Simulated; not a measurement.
# S3Nb2Ge2, r2SCAN: a self-consistent calculation at fixed positions

Program: an electronic-structure code (development build), plane waves with its own PAW datasets. The cell is a crystal's, with a point defect. It was generated, and needn't be a real material.

## Input

Lengths are in Å, energies in eV and positions fractional. Keys for the starting density, mixing and convergence are left out.

```yaml
crystal:
  lattice:
    - [3.20902, 0.002345, 0.013349]
    - [-1.602479, 2.869427, -0.022294]
    - [0.069759, -0.094249, 16.90698]
  atoms:
    - { symbol: S, position: [0.008928, 0.99387, 0.662784] }
    - { symbol: S, position: [0.019985, 0.999218, 0.341226] }
    - { symbol: S, position: [0.985018, 0.974357, 0.83754] }
    - { symbol: Nb, position: [0.34008, 0.686235, 0.244355], spin: 2.13 }
    - { symbol: Nb, position: [0.670495, 0.357693, 0.746007], spin: 2.13 }
    - { symbol: Ge, position: [0.967691, 0.981154, 0.997663] }
    - { symbol: Ge, position: [0.983271, 0.013031, 0.501317] }
kpoints:
  mp_grid: { grid: [6, 6, 1], shift: [0.0, 0.0, 0.5] }
magnetization:
  spin_polarized: true
  magnetic_field: 21.66
scf:
  occupations: { method: methfessel_paxton, width: 0.0536 }
  lower_state_search: "off"
hamiltonian:
  pseudopotentials: { kind: paw }
  xc: r2scan
basis:
  ecutwfc: 500
```

## Result

- Free energy: -20452.6851 eV per cell, -2921.8122 eV per atom (its zero depends on the PAW datasets)
- Valence electrons: 72
- Spin: collinear
- Total spin moment of the cell: about 0.6 μB

Electrons near each atom are the smooth valence density's integral over a sphere (radii in Å: S 1.32, Nb 1.40, Ge 1.40). The spheres may overlap, only waves up to 11 Å⁻¹ are summed, and the values aren't ionic charges. The spin moments are the program's own, from other spheres that don't overlap.

| Atom | Electrons | Spin moment, μB |
|---|---|---|
| S 1 | 5.73 | 0.01 |
| S 2 | 5.47 | -0.01 |
| S 3 | 5.58 | -0.01 |
| Nb 4 | 11.15 | 0.23 |
| Nb 5 | 11.79 | 0.01 |
| Ge 6 | 12.40 | -0.01 |
| Ge 7 | 12.45 | 0.03 |

Long-wave Fourier components of the smooth valence density, as its integral over the cell times exp(-iG·r), in electrons:

| h k l | d, Å | Re | Im |
|---|---|---|---|
| 0 0 1 | 16.906 | -3.04 | 5.39 |
| 0 0 2 | 8.453 | -4.40 | 3.70 |
| 0 0 3 | 5.635 | 4.42 | 0.81 |
| 0 0 4 | 4.226 | 33.3 | -0.59 |
| 0 0 5 | 3.381 | -0.64 | -1.65 |
| 0 1 0 | 2.870 | 19.2 | 1.56 |
| 0 1 -1 | 2.835 | -11.6 | 1.54 |
| 0 1 1 | 2.825 | 8.91 | 2.95 |
| 0 0 6 | 2.818 | 13.0 | -2.57 |
| 1 0 0 | 2.803 | 18.7 | 3.00 |
| 1 -1 0 | 2.799 | 19.1 | 0.97 |
| 1 -1 1 | 2.767 | 9.53 | 2.78 |
| 1 0 1 | 2.766 | -12.2 | 3.41 |
| 1 0 -1 | 2.764 | 9.43 | -1.52 |

This state isn't known to be the ground state.
